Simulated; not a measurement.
# Ca, PBEsol: a self-consistent calculation at fixed positions

Program: an electronic-structure code (development build), plane waves with its own PAW datasets. The cell is a known structure type with other elements put in, at an estimated volume. It was generated, and needn't be a real material.

## Input

Lengths are in Å, energies in eV and positions fractional. Keys for the starting density, mixing and convergence are left out.

```yaml
crystal:
  lattice:
    - [0.0, 2.871745, 2.871745]
    - [2.871745, 0.0, 2.871745]
    - [2.871745, 2.871745, 0.0]
  atoms:
    - { symbol: Ca, position: [0.0, 0.0, 0.0] }
kpoints:
  mp_grid: { grid: [5, 5, 5], shift: [0.0, 0.0, 0.0] }
magnetization:
  spin_polarized: false
scf:
  occupations: { method: fermi_dirac }
  lower_state_search: "off"
hamiltonian:
  pseudopotentials: { kind: paw }
  xc: pbesol
basis:
  ecutwfc: 420
```

## Result

- Free energy: -1793.6980 eV per cell, -1793.6980 eV per atom (its zero depends on the PAW datasets)
- Energy extrapolated to zero smearing: -1793.6770 eV per cell
- Valence electrons: 10
- k-points at the start of the run: 10
- Spin: not polarised

Electrons near each atom are the smooth valence density's integral over a sphere (radii in Å: Ca 1.40). The spheres may overlap, only waves up to 11 Å⁻¹ are summed, and the values aren't ionic charges.

| Atom | Electrons |
|---|---|
| Ca 1 | 8.29 |

Long-wave Fourier components of the smooth valence density, as its integral over the cell times exp(-iG·r), in electrons:

| h k l | d, Å | Re | Im |
|---|---|---|---|
| 0 0 1 | 3.316 | 5.93 | 0.00 |
| 0 1 0 | 3.316 | 5.93 | 0.00 |
| 1 0 0 | 3.316 | 5.93 | 0.00 |
| 1 1 1 | 3.316 | 5.93 | 0.00 |
| 0 1 1 | 2.872 | 5.38 | 0.00 |
| 1 0 1 | 2.872 | 5.38 | 0.00 |
| 1 1 0 | 2.872 | 5.38 | 0.00 |
| 0 1 -1 | 2.031 | 3.71 | 0.00 |
| 1 0 -1 | 2.031 | 3.71 | 0.00 |
| 1 1 2 | 2.031 | 3.71 | 0.00 |
| 1 2 1 | 2.031 | 3.71 | 0.00 |
| 1 -1 0 | 2.031 | 3.71 | 0.00 |
| 2 1 1 | 2.031 | 3.71 | 0.00 |
| 0 1 2 | 1.732 | 2.81 | 0.00 |

This state isn't known to be the ground state.
